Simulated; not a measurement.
# O2, PBE: a self-consistent calculation at fixed positions

Program: an electronic-structure code (development build), plane waves with its own PAW datasets. The system is an isolated atom, molecule or cluster in a periodic box.

## Input

Lengths are in Å, energies in eV and positions fractional. Keys for the starting density, mixing and convergence are left out.

```yaml
crystal:
  lattice:
    - [9.17833, 0.0, 0.0]
    - [0.0, 7.634292, 0.0]
    - [0.0, 0.0, 7.115113]
  atoms:
    - { symbol: O, position: [0.811983, 0.523667, 0.980464] }
    - { symbol: O, position: [0.907437, 0.497755, 0.845572] }
kpoints:
  mp_grid: { grid: [1, 1, 1], shift: [0.0, 0.0, 0.0] }
magnetization:
  spin_polarized: false
scf:
  occupations: { method: fermi_dirac }
  lower_state_search: "off"
hamiltonian:
  pseudopotentials: { kind: paw }
  xc: pbe
basis:
  ecutwfc: 420
```

## Result

- Free energy: -1128.8242 eV per cell, -564.4121 eV per atom (its zero depends on the PAW datasets)
- Energy extrapolated to zero smearing: -1128.6856 eV per cell
- Valence electrons: 12
- k-points at the start of the run: 1
- Spin: not polarised

Electrons near each atom are the smooth valence density's integral over a sphere (radii in Å: O 0.95). The spheres may overlap, only waves up to 11 Å⁻¹ are summed, and the values aren't ionic charges.

| Atom | Electrons |
|---|---|
| O 1 | 5.59 |
| O 2 | 5.59 |

Long-wave Fourier components of the smooth valence density, as its integral over the cell times exp(-iG·r), in electrons:

| h k l | d, Å | Re | Im |
|---|---|---|---|
| 1 0 0 | 9.178 | 7.00 | 8.49 |
| 0 1 0 | 7.634 | -11.2 | 0.76 |
| 0 0 1 | 7.115 | 8.72 | 5.31 |
| 1 1 0 | 5.869 | -7.28 | -7.71 |
| 1 -1 0 | 5.869 | -5.87 | -8.19 |
| 1 0 1 | 5.623 | 1.52 | 10.6 |
| 1 0 -1 | 5.623 | 7.60 | 2.64 |
| 0 1 1 | 5.205 | -8.21 | -4.26 |
| 0 1 -1 | 5.205 | -8.15 | 5.74 |
| 2 0 0 | 4.589 | -1.61 | 8.27 |
| 1 1 1 | 4.528 | -2.08 | -9.74 |
| 1 1 -1 | 4.528 | -7.84 | -2.15 |
| 1 -1 1 | 4.528 | -0.77 | -10.1 |
| 1 -1 -1 | 4.528 | -6.46 | -2.75 |

This state isn't known to be the ground state.
